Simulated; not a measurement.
# HSiGaCa, a composed functional: a self-consistent calculation at fixed positions

Program: an electronic-structure code (development build), plane waves with its own PAW datasets. The cell matches entry 4124017 of the Crystallography Open Database, at 1.048 times its volume per atom.

## Input

Lengths are in Å, energies in eV and positions fractional. Keys for the starting density, mixing and convergence are left out.

```yaml
crystal:
  lattice:
    - [4.155778, 0.0, 0.0]
    - [-2.077889, 3.599013, 0.0]
    - [0.0, 0.0, 4.838098]
  atoms:
    - { symbol: H, position: [0.6667, 0.3333, 0.925] }
    - { symbol: Si, position: [0.3333, 0.6667, 0.4337] }
    - { symbol: Ga, position: [0.6667, 0.3333, 0.5568] }
    - { symbol: Ca, position: [0.0, 0.0, 0.0] }
kpoints:
  mp_grid: { grid: [5, 5, 4], shift: [0.0, 0.0, 0.0] }
magnetization:
  spin_polarized: false
scf:
  occupations: { method: gaussian, width: 0.1158 }
  lower_state_search: "off"
hamiltonian:
  pseudopotentials: { kind: paw }
  xc: { exchange: r2scan, correlation: pbesol }
basis:
  ecutwfc: 500
```

## Result

- Free energy: -6279.9959 eV per cell, -1569.9990 eV per atom (its zero depends on the PAW datasets)
- Energy extrapolated to zero smearing: -6279.9959 eV per cell
- Valence electrons: 28
- k-points at the start of the run: 33
- Spin: not polarised

Electrons near each atom are the smooth valence density's integral over a sphere (radii in Å: H 0.66, Si 1.40, Ga 1.40, Ca 1.40). The spheres may overlap, only waves up to 11 Å⁻¹ are summed, and the values aren't ionic charges.

| Atom | Electrons |
|---|---|
| H 1 | 0.68 |
| Si 2 | 3.40 |
| Ga 3 | 12.25 |
| Ca 4 | 8.36 |

Long-wave Fourier components of the smooth valence density, as its integral over the cell times exp(-iG·r), in electrons:

| h k l | d, Å | Re | Im |
|---|---|---|---|
| 0 0 1 | 4.838 | -4.32 | 3.21 |
| 0 1 0 | 3.599 | 0.06 | -7.79 |
| 1 0 0 | 3.599 | 0.06 | 7.79 |
| 1 -1 0 | 3.599 | 0.05 | -7.79 |
| 0 1 1 | 2.888 | 13.0 | 4.42 |
| 0 1 -1 | 2.888 | 6.34 | 7.43 |
| 1 0 1 | 2.888 | 6.34 | -7.43 |
| 1 0 -1 | 2.888 | 13.0 | -4.42 |
| 1 -1 1 | 2.888 | 13.0 | 4.41 |
| 1 -1 -1 | 2.888 | 6.34 | 7.42 |
| 0 0 2 | 2.419 | 11.3 | -4.49 |
| 1 1 0 | 2.078 | 11.4 | 0.00 |
| 1 -2 0 | 2.078 | 11.4 | 0.00 |
| 2 -1 0 | 2.078 | 11.4 | 0.00 |

This state isn't known to be the ground state.
